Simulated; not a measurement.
# In4O6, PBE: a self-consistent calculation at fixed positions

Program: an electronic-structure code (development build), plane waves with its own PAW datasets. The cell is disordered. It was generated, and needn't be a real material.

## Input

Lengths are in Å, energies in eV and positions fractional. Keys for the starting density, mixing and convergence are left out.

```yaml
crystal:
  lattice:
    - [5.865547, -0.720286, -0.542568]
    - [-0.655645, 4.702718, -0.287353]
    - [-0.229134, 0.321188, 5.305966]
  atoms:
    - { symbol: In, position: [0.097562, 0.411673, 0.970927] }
    - { symbol: In, position: [0.897162, 0.854257, 0.186544] }
    - { symbol: In, position: [0.297041, 0.167329, 0.567564] }
    - { symbol: In, position: [0.434947, 0.987442, 0.091198] }
    - { symbol: O, position: [0.344047, 0.692815, 0.692947] }
    - { symbol: O, position: [0.109643, 0.540986, 0.415224] }
    - { symbol: O, position: [0.794975, 0.515111, 0.520079] }
    - { symbol: O, position: [0.68463, 0.105357, 0.505599] }
    - { symbol: O, position: [0.670792, 0.768252, 0.702643] }
    - { symbol: O, position: [0.682408, 0.328534, 0.81632] }
kpoints:
  mp_grid: { grid: [3, 4, 4], shift: [0.5, 0.5, 0.5] }
magnetization:
  spin_polarized: false
scf:
  occupations: { method: fermi_dirac }
  lower_state_search: "off"
hamiltonian:
  pseudopotentials: { kind: paw }
  xc: pbe
basis:
  ecutwfc: 420
```

## Result

- Free energy: -25776.3702 eV per cell, -2577.6370 eV per atom (its zero depends on the PAW datasets)
- Energy extrapolated to zero smearing: -25776.2788 eV per cell
- Valence electrons: 88
- k-points at the start of the run: 24
- Spin: not polarised

Electrons near each atom are the smooth valence density's integral over a sphere (radii in Å: In 1.40, O 0.95). The spheres may overlap, only waves up to 11 Å⁻¹ are summed, and the values aren't ionic charges.

| Atom | Electrons |
|---|---|
| In 1 | 11.40 |
| In 2 | 11.38 |
| In 3 | 11.38 |
| In 4 | 11.41 |
| O 5 | 5.43 |
| O 6 | 5.43 |
| O 7 | 5.32 |
| O 8 | 5.36 |
| O 9 | 5.27 |
| O 10 | 5.42 |

Long-wave Fourier components of the smooth valence density, as its integral over the cell times exp(-iG·r), in electrons:

| h k l | d, Å | Re | Im |
|---|---|---|---|
| 1 0 0 | 5.685 | 0.08 | -2.24 |
| 0 0 1 | 5.265 | -3.04 | 4.18 |
| 0 1 0 | 4.603 | 2.60 | -1.15 |
| 1 0 -1 | 4.175 | 2.88 | 8.16 |
| 1 -1 0 | 4.122 | -8.99 | -1.15 |
| 1 0 1 | 3.612 | 4.04 | -12.7 |
| 0 1 -1 | 3.520 | -3.69 | 12.4 |
| 0 1 1 | 3.413 | 8.71 | -7.83 |
| 1 -1 -1 | 3.374 | -0.88 | 7.68 |
| 1 1 0 | 3.204 | -20.9 | 3.70 |
| 1 -1 1 | 3.131 | -7.50 | 5.48 |
| 1 1 -1 | 2.871 | -12.0 | -4.95 |
| 2 0 0 | 2.842 | -8.99 | 1.57 |
| 2 -1 0 | 2.748 | 12.7 | 9.78 |

This state isn't known to be the ground state.
